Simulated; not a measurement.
# LiNd, PBE: a self-consistent calculation at fixed positions

Program: an electronic-structure code (development build), plane waves with its own PAW datasets. The cell is a known structure type with other elements put in, at an estimated volume. It was generated, and needn't be a real material.

## Input

Lengths are in Å, energies in eV and positions fractional. Keys for the starting density, mixing and convergence are left out.

```yaml
crystal:
  lattice:
    - [0.0, 2.739819, 2.739819]
    - [2.739819, 0.0, 2.739819]
    - [2.739819, 2.739819, 0.0]
  atoms:
    - { symbol: Li, position: [0.0, 0.0, 0.0] }
    - { symbol: Nd, position: [0.5, 0.5, 0.5] }
kpoints:
  mp_grid: { grid: [6, 6, 6], shift: [0.0, 0.0, 0.0] }
magnetization:
  spin_polarized: false
scf:
  occupations: { method: cold, width: 0.0569 }
  lower_state_search: "off"
hamiltonian:
  pseudopotentials: { kind: paw }
  xc: pbe
basis:
  ecutwfc: 420
```

## Result

- Free energy: -7531.9800 eV per cell, -3765.9900 eV per atom (its zero depends on the PAW datasets)
- Energy extrapolated to zero smearing: -7531.9771 eV per cell
- Valence electrons: 17
- k-points at the start of the run: 16
- Spin: not polarised

Electrons near each atom are the smooth valence density's integral over a sphere (radii in Å: Li 1.40, Nd 1.40). The spheres may overlap, only waves up to 11 Å⁻¹ are summed, and the values aren't ionic charges.

| Atom | Electrons |
|---|---|
| Li 1 | 3.13 |
| Nd 2 | 11.67 |

Long-wave Fourier components of the smooth valence density, as its integral over the cell times exp(-iG·r), in electrons:

| h k l | d, Å | Re | Im |
|---|---|---|---|
| 0 0 1 | 3.164 | -5.06 | 0.00 |
| 0 1 0 | 3.164 | -5.06 | 0.00 |
| 1 0 0 | 3.164 | -5.06 | 0.00 |
| 1 1 1 | 3.164 | -5.06 | 0.00 |
| 0 1 1 | 2.740 | 7.44 | 0.00 |
| 1 0 1 | 2.740 | 7.44 | 0.00 |
| 1 1 0 | 2.740 | 7.44 | 0.00 |
| 0 1 -1 | 1.937 | 4.39 | 0.00 |
| 1 0 -1 | 1.937 | 4.39 | 0.00 |
| 1 1 2 | 1.937 | 4.39 | 0.00 |
| 1 2 1 | 1.937 | 4.39 | 0.00 |
| 1 -1 0 | 1.937 | 4.39 | 0.00 |
| 2 1 1 | 1.937 | 4.39 | 0.00 |
| 0 1 2 | 1.652 | -0.35 | 0.00 |

This state isn't known to be the ground state.
